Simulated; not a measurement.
# As4Pa2, a composed functional: a self-consistent calculation at fixed positions

Program: an electronic-structure code (development build), plane waves with its own PAW datasets. The cell is a known structure type with other elements put in, then strained and with its atoms displaced. It was generated, and needn't be a real material.

## Input

Lengths are in Å, energies in eV and positions fractional. Keys for the starting density, mixing and convergence are left out.

```yaml
crystal:
  lattice:
    - [3.96638, -0.029216, 0.007214]
    - [-0.029216, 3.995763, 0.017172]
    - [0.014807, 0.035246, 8.152266]
  atoms:
    - { symbol: As, position: [0.552469, 0.012897, 0.640904] }
    - { symbol: As, position: [0.985425, 0.499188, 0.357724] }
    - { symbol: Pa, position: [0.485366, 0.95514, 0.272092] }
    - { symbol: Pa, position: [0.022115, 0.497758, 0.694202] }
    - { symbol: As, position: [0.983103, 0.985146, 0.010921] }
    - { symbol: As, position: [0.514569, 0.517894, 0.009053] }
kpoints:
  mp_grid: { grid: [3, 3, 2], shift: [0, 0, 0] }
magnetization:
  spin_polarized: false
scf:
  occupations: { method: gaussian, width: 0.0846 }
hamiltonian:
  pseudopotentials: { kind: paw }
  xc:
    exchange: hjs_pbesol
    correlation: pbesol
    exx: { coeff: 0.292, omega: 0.211 }
basis:
  ecutwfc: 420
```

## Result

The hybrid ran on the mesh above. Its free energy and density were then corrected to a 5×5×3 mesh, by adding the change that a PBEsol run showed between the two meshes.

- Free energy: -46363.2388 eV per cell, -7727.2065 eV per atom (its zero depends on the PAW datasets)
- Valence electrons: 86
- k-points at the start of the run: 10
- Spin: not polarised

Electrons near each atom are the smooth valence density's integral over a sphere (radii in Å: As 1.40, Pa 1.40). The spheres may overlap, only waves up to 11 Å⁻¹ are summed, and the values aren't ionic charges.

| Atom | Electrons |
|---|---|
| As 1 | 14.39 |
| As 2 | 14.42 |
| Pa 3 | 9.66 |
| Pa 4 | 9.61 |
| As 5 | 14.10 |
| As 6 | 14.11 |

Long-wave Fourier components of the smooth valence density, as its integral over the cell times exp(-iG·r), in electrons:

| h k l | d, Å | Re | Im |
|---|---|---|---|
| 0 0 1 | 8.152 | 5.00 | -2.42 |
| 0 0 2 | 4.076 | 6.28 | -5.72 |
| 0 1 0 | 3.995 | -0.26 | 3.27 |
| 1 0 0 | 3.966 | 0.51 | 5.62 |
| 0 1 1 | 3.600 | 3.91 | 8.53 |
| 0 1 -1 | 3.575 | -1.32 | -3.19 |
| 1 0 1 | 3.572 | -3.24 | -5.91 |
| 1 0 -1 | 3.561 | 0.09 | 5.11 |
| 0 1 2 | 2.866 | -1.37 | -14.6 |
| 1 0 2 | 2.848 | 2.79 | 16.5 |
| 0 1 -2 | 2.841 | 0.31 | 16.6 |
| 1 0 -2 | 2.837 | -1.68 | -12.7 |
| 1 -1 0 | 2.836 | -7.76 | 3.29 |
| 1 1 0 | 2.794 | -7.14 | 1.90 |

This state isn't known to be the ground state.
